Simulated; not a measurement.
# NbSeF6, revPBE: a self-consistent calculation at fixed positions

Program: an electronic-structure code (development build), plane waves with its own PAW datasets. The cell is a known structure type with other elements put in, at an estimated volume. It was generated, and needn't be a real material.

## Input

Lengths are in Å, energies in eV and positions fractional. Keys for the starting density, mixing and convergence are left out.

```yaml
crystal:
  lattice:
    - [0.0, 5.794873, 0.0]
    - [5.794873, 0.0, 0.0]
    - [2.897437, 2.897437, -4.420785]
  atoms:
    - { symbol: Nb, position: [0.0, 0.0, 0.0] }
    - { symbol: Se, position: [0.5, 0.5, 0.0] }
    - { symbol: F, position: [0.244, 0.244, 0.0] }
    - { symbol: F, position: [0.244, 0.756, 0.0] }
    - { symbol: F, position: [0.756, 0.756, 0.0] }
    - { symbol: F, position: [0.756, 0.244, 0.0] }
    - { symbol: F, position: [0.216, 0.216, 0.568] }
    - { symbol: F, position: [0.784, 0.784, 0.432] }
kpoints:
  mp_grid: { grid: [4, 4, 4], shift: [0.0, 0.0, 0.5] }
magnetization:
  spin_polarized: false
scf:
  occupations: { method: gaussian, width: 0.043 }
  lower_state_search: "off"
hamiltonian:
  pseudopotentials: { kind: paw }
  xc: revpbe
basis:
  ecutwfc: 420
```

## Result

- Free energy: -14889.6444 eV per cell, -1861.2056 eV per atom (its zero depends on the PAW datasets)
- Energy extrapolated to zero smearing: -14889.6401 eV per cell
- Valence electrons: 71
- k-points at the start of the run: 11
- Spin: not polarised

Electrons near each atom are the smooth valence density's integral over a sphere (radii in Å: Nb 1.40, Se 1.40, F 0.96). The spheres may overlap, only waves up to 11 Å⁻¹ are summed, and the values aren't ionic charges.

| Atom | Electrons |
|---|---|
| Nb 1 | 11.87 |
| Se 2 | 14.77 |
| F 3 | 6.72 |
| F 4 | 6.72 |
| F 5 | 6.72 |
| F 6 | 6.72 |
| F 7 | 6.72 |
| F 8 | 6.72 |

Long-wave Fourier components of the smooth valence density, as its integral over the cell times exp(-iG·r), in electrons:

| h k l | d, Å | Re | Im |
|---|---|---|---|
| 0 1 1 | 4.847 | -0.20 | 0.00 |
| 1 0 1 | 4.847 | -0.20 | 0.00 |
| 0 1 0 | 4.847 | -0.20 | 0.00 |
| 1 0 0 | 4.847 | -0.20 | 0.00 |
| 0 0 1 | 4.421 | 35.2 | 0.00 |
| 1 1 1 | 4.098 | 33.5 | 0.00 |
| 1 -1 0 | 4.098 | 33.5 | 0.00 |
| 1 1 0 | 3.005 | 7.34 | 0.00 |
| 1 1 2 | 3.005 | 7.34 | 0.00 |
| 1 -1 1 | 3.005 | 7.34 | 0.00 |
| 1 -1 -1 | 3.005 | 7.34 | 0.00 |
| 0 2 1 | 2.897 | 6.41 | 0.00 |
| 2 0 1 | 2.897 | 6.41 | 0.00 |
| 0 1 2 | 2.627 | -9.14 | 0.00 |

This state isn't known to be the ground state.
